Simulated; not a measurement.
# Nd2Cu2As4, a composed functional: a self-consistent calculation at fixed positions

Program: an electronic-structure code (development build), plane waves with its own PAW datasets. The cell is a slab in vacuum. It was generated, and needn't be a real material.

## Input

Lengths are in Å, energies in eV and positions fractional. Keys for the starting density, mixing and convergence are left out.

```yaml
crystal:
  lattice:
    - [3.831907, 0.0, 0.0]
    - [-0.072143, 9.839869, 0.0]
    - [0.0, 0.0, 18.99547921]
  atoms:
    - { symbol: Nd, position: [0.751709, 0.241342, 0.44824175], spin: 3.0 }
    - { symbol: Nd, position: [0.235586, 0.759016, 0.54978596], spin: 3.0 }
    - { symbol: Cu, position: [0.246813, 0.504841, 0.45240065], spin: 1.0 }
    - { symbol: Cu, position: [0.771273, 0.487941, 0.55157427], spin: 1.0 }
    - { symbol: As, position: [0.230653, 0.995456, 0.44747489], spin: 0.0 }
    - { symbol: As, position: [0.759491, 0.994844, 0.55252511], spin: 0.0 }
    - { symbol: As, position: [0.274904, 0.343403, 0.54990613], spin: 0.0 }
    - { symbol: As, position: [0.745453, 0.662219, 0.44906313], spin: 0.0 }
kpoints:
  mp_grid: { grid: [5, 2, 1], shift: [0.0, 0.5, 0.0] }
magnetization:
  spin_polarized: true
scf:
  occupations: { method: fermi_dirac }
hamiltonian:
  pseudopotentials: { kind: paw }
  xc:
    exchange: { pbe: { weight: 1.0, kappa: 0.956, mu: 0.1154 } }
    correlation: pbesol
efield:
  axis: 3
  dipole_correction: true
basis:
  ecutwfc: 420
```

## Result

- Free energy: -46863.2297 eV per cell, -5857.9037 eV per atom (its zero depends on the PAW datasets)
- Energy extrapolated to zero smearing: -46862.9805 eV per cell
- Valence electrons: 126
- k-points at the start of the run: 5
- Spin: collinear
- Total spin moment of the cell: about 7.0 μB

Electrons near each atom are the smooth valence density's integral over a sphere (radii in Å: Nd 1.40, Cu 1.40, As 1.40). The spheres may overlap, only waves up to 11 Å⁻¹ are summed, and the values aren't ionic charges. The spin moments are the program's own, from other spheres that don't overlap.

| Atom | Electrons | Spin moment, μB |
|---|---|---|
| Nd 1 | 11.61 | 3.31 |
| Nd 2 | 11.63 | 3.26 |
| Cu 3 | 18.61 | -0.01 |
| Cu 4 | 18.62 | -0.01 |
| As 5 | 13.86 | 0.01 |
| As 6 | 13.88 | 0.01 |
| As 7 | 14.14 | -0.03 |
| As 8 | 14.09 | -0.04 |

Long-wave Fourier components of the smooth valence density, as its integral over the cell times exp(-iG·r), in electrons:

| h k l | d, Å | Re | Im |
|---|---|---|---|
| 0 0 1 | 18.995 | -118 | 0.20 |
| 0 1 0 | 9.840 | -22.2 | 0.32 |
| 0 0 2 | 9.498 | 96.3 | -0.35 |
| 0 1 1 | 8.737 | 21.7 | -0.82 |
| 0 1 -1 | 8.737 | 20.7 | 0.17 |
| 0 1 2 | 6.834 | -19.4 | 1.17 |
| 0 1 -2 | 6.834 | -17.1 | -0.52 |
| 0 0 3 | 6.332 | -65.2 | 0.40 |
| 0 1 3 | 5.325 | 15.8 | -1.27 |
| 0 1 -3 | 5.325 | 11.6 | 0.63 |
| 0 2 0 | 4.920 | 28.5 | 3.50 |
| 0 2 1 | 4.763 | -35.9 | -2.56 |
| 0 2 -1 | 4.763 | -17.9 | -4.05 |
| 0 0 4 | 4.749 | 30.7 | -0.30 |

This state isn't known to be the ground state. An open f shell has many self-consistent states, and a run often ends in a higher one.
